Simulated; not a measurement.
# Mn3ZnF, r2SCAN with spin-orbit coupling: a self-consistent calculation at fixed positions

Program: an electronic-structure code (development build), plane waves with its own PAW datasets. The cell is a known structure type with other elements put in, at an estimated volume. It was generated, and needn't be a real material.

## Input

Lengths are in Å, energies in eV and positions fractional. Keys for the starting density, mixing and convergence are left out.

```yaml
crystal:
  lattice:
    - [3.983694, 0.0, 0.0]
    - [0.0, 3.983694, 0.0]
    - [0.0, 0.0, 3.983694]
  atoms:
    - { symbol: Mn, position: [0.0, 0.5, 0.5], spin: 4.5, spin_axis: [-0.54382, 0.80789, 0.2271] }
    - { symbol: Mn, position: [0.5, 0.0, 0.5], spin: 4.5, spin_axis: [-0.54382, 0.80789, 0.2271] }
    - { symbol: Mn, position: [0.5, 0.5, 0.0], spin: 4.5, spin_axis: [-0.54382, 0.80789, 0.2271] }
    - { symbol: Zn, position: [0.0, 0.0, 0.0] }
    - { symbol: F, position: [0.5, 0.5, 0.5] }
kpoints:
  mp_grid: { grid: [5, 5, 5], shift: [0.0, 0.0, 0.0] }
magnetization:
  noncollinear: true
  spin_orbit: true
scf:
  occupations: { method: gaussian, width: 0.0717 }
hamiltonian:
  pseudopotentials: { kind: paw_fr }
  xc: r2scan
basis:
  ecutwfc: 500
```

## Result

- Free energy: -15839.3649 eV per cell, -3167.8730 eV per atom (its zero depends on the PAW datasets)
- Energy extrapolated to zero smearing: -15839.3609 eV per cell
- Valence electrons: 64
- k-points at the start of the run: 63
- Spin: spinor wavefunctions
- Total spin moment of the cell: about (-6.6, 9.8, 2.8) μB

Electrons near each atom are the smooth valence density's integral over a sphere (radii in Å: Mn 1.40, Zn 1.40, F 0.96). The spheres may overlap, only waves up to 11 Å⁻¹ are summed, and the values aren't ionic charges. The spin moments are the program's own, under a smooth weight round each atom that overlaps its neighbours', so an atom can show some of a neighbour's spin and they needn't add up to the total.

| Atom | Electrons | Spin moment (x, y, z), μB |
|---|---|---|
| Mn 1 | 14.53 | -2.02, 3.00, 0.84 |
| Mn 2 | 14.53 | -2.02, 3.00, 0.84 |
| Mn 3 | 14.53 | -2.02, 3.00, 0.84 |
| Zn 4 | 11.39 | 0.03, -0.04, -0.01 |
| F 5 | 6.97 | -0.65, 0.96, 0.27 |

Long-wave Fourier components of the smooth valence density, as its integral over the cell times exp(-iG·r), in electrons:

| h k l | d, Å | Re | Im |
|---|---|---|---|
| 0 0 1 | 3.984 | -8.10 | 0.00 |
| 0 1 0 | 3.984 | -8.10 | 0.00 |
| 1 0 0 | 3.984 | -8.10 | 0.00 |
| 0 1 1 | 2.817 | 3.24 | 0.00 |
| 0 1 -1 | 2.817 | 3.24 | 0.00 |
| 1 0 1 | 2.817 | 3.24 | 0.00 |
| 1 0 -1 | 2.817 | 3.24 | 0.00 |
| 1 1 0 | 2.817 | 3.24 | 0.00 |
| 1 -1 0 | 2.817 | 3.24 | 0.00 |
| 1 1 1 | 2.300 | 28.3 | 0.00 |
| 1 1 -1 | 2.300 | 28.3 | 0.00 |
| 1 -1 1 | 2.300 | 28.3 | 0.00 |
| 1 -1 -1 | 2.300 | 28.3 | 0.00 |
| 0 0 2 | 1.992 | 33.0 | 0.00 |

This state isn't known to be the ground state.
